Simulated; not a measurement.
# YRh3B2, PBE0: a self-consistent calculation at fixed positions

Program: an electronic-structure code (development build), plane waves with its own PAW datasets. The cell is a known structure type with other elements put in, then strained and with its atoms displaced. It was generated, and needn't be a real material.

## Input

Lengths are in Å, energies in eV and positions fractional. Keys for the starting density, mixing and convergence are left out.

```yaml
crystal:
  lattice:
    - [5.487073, 0.00399, 0.012024]
    - [-2.740081, 4.762356, -0.006334]
    - [0.006587, -0.000204, 3.021177]
  atoms:
    - { symbol: "Y", position: [0.009855, 0.006364, 0.984445] }
    - { symbol: Rh, position: [0.49572, 0.003237, 0.512569], spin: 1.0 }
    - { symbol: Rh, position: [0.507234, 0.523346, 0.538551], spin: -1.0 }
    - { symbol: Rh, position: [0.996686, 0.521195, 0.537639], spin: 1.0 }
    - { symbol: B, position: [0.332719, 0.677097, 0.016851] }
    - { symbol: B, position: [0.651766, 0.329078, 0.967964] }
kpoints:
  mp_grid: { grid: [4, 4, 6], shift: [0, 0, 0] }
magnetization:
  spin_polarized: true
scf:
  occupations: { method: fermi_dirac }
hamiltonian:
  pseudopotentials: { kind: paw }
  xc: pbe0
basis:
  ecutwfc: 420
```

## Result

- Free energy: -23380.4255 eV per cell, -3896.7376 eV per atom (its zero depends on the PAW datasets)
- Energy extrapolated to zero smearing: -23380.4200 eV per cell
- Valence electrons: 68
- k-points at the start of the run: 52
- Spin: collinear
- Total spin moment of the cell: about 0.2 μB

Electrons near each atom are the smooth valence density's integral over a sphere (radii in Å: Y 1.40, Rh 1.40, B 1.15). The spheres may overlap, only waves up to 11 Å⁻¹ are summed, and the values aren't ionic charges. The spin moments are the program's own, from other spheres that don't overlap.

| Atom | Electrons | Spin moment, μB |
|---|---|---|
| Y 1 | 8.88 | 0.01 |
| Rh 2 | 16.74 | 0.19 |
| Rh 3 | 16.70 | -0.19 |
| Rh 4 | 16.66 | 0.18 |
| B 5 | 3.07 | 0.00 |
| B 6 | 3.06 | 0.00 |

Long-wave Fourier components of the smooth valence density, as its integral over the cell times exp(-iG·r), in electrons:

| h k l | d, Å | Re | Im |
|---|---|---|---|
| 0 1 0 | 4.764 | -7.95 | 3.37 |
| 1 0 0 | 4.758 | -8.53 | -0.05 |
| 1 -1 0 | 4.752 | -8.27 | -1.73 |
| 0 0 1 | 3.021 | -23.7 | 6.69 |
| 1 1 0 | 2.751 | -3.29 | -1.21 |
| 1 -2 0 | 2.747 | -3.23 | -0.07 |
| 2 -1 0 | 2.744 | -3.05 | -1.69 |
| 1 0 1 | 2.555 | 11.9 | -1.11 |
| 1 -1 1 | 2.554 | 12.8 | 0.49 |
| 0 1 -1 | 2.552 | 12.1 | 0.82 |
| 0 1 1 | 2.551 | 11.5 | -5.69 |
| 1 0 -1 | 2.546 | 12.6 | -0.23 |
| 1 -1 -1 | 2.545 | 11.8 | 1.05 |
| 0 2 0 | 2.382 | 27.5 | -5.26 |

This state isn't known to be the ground state.
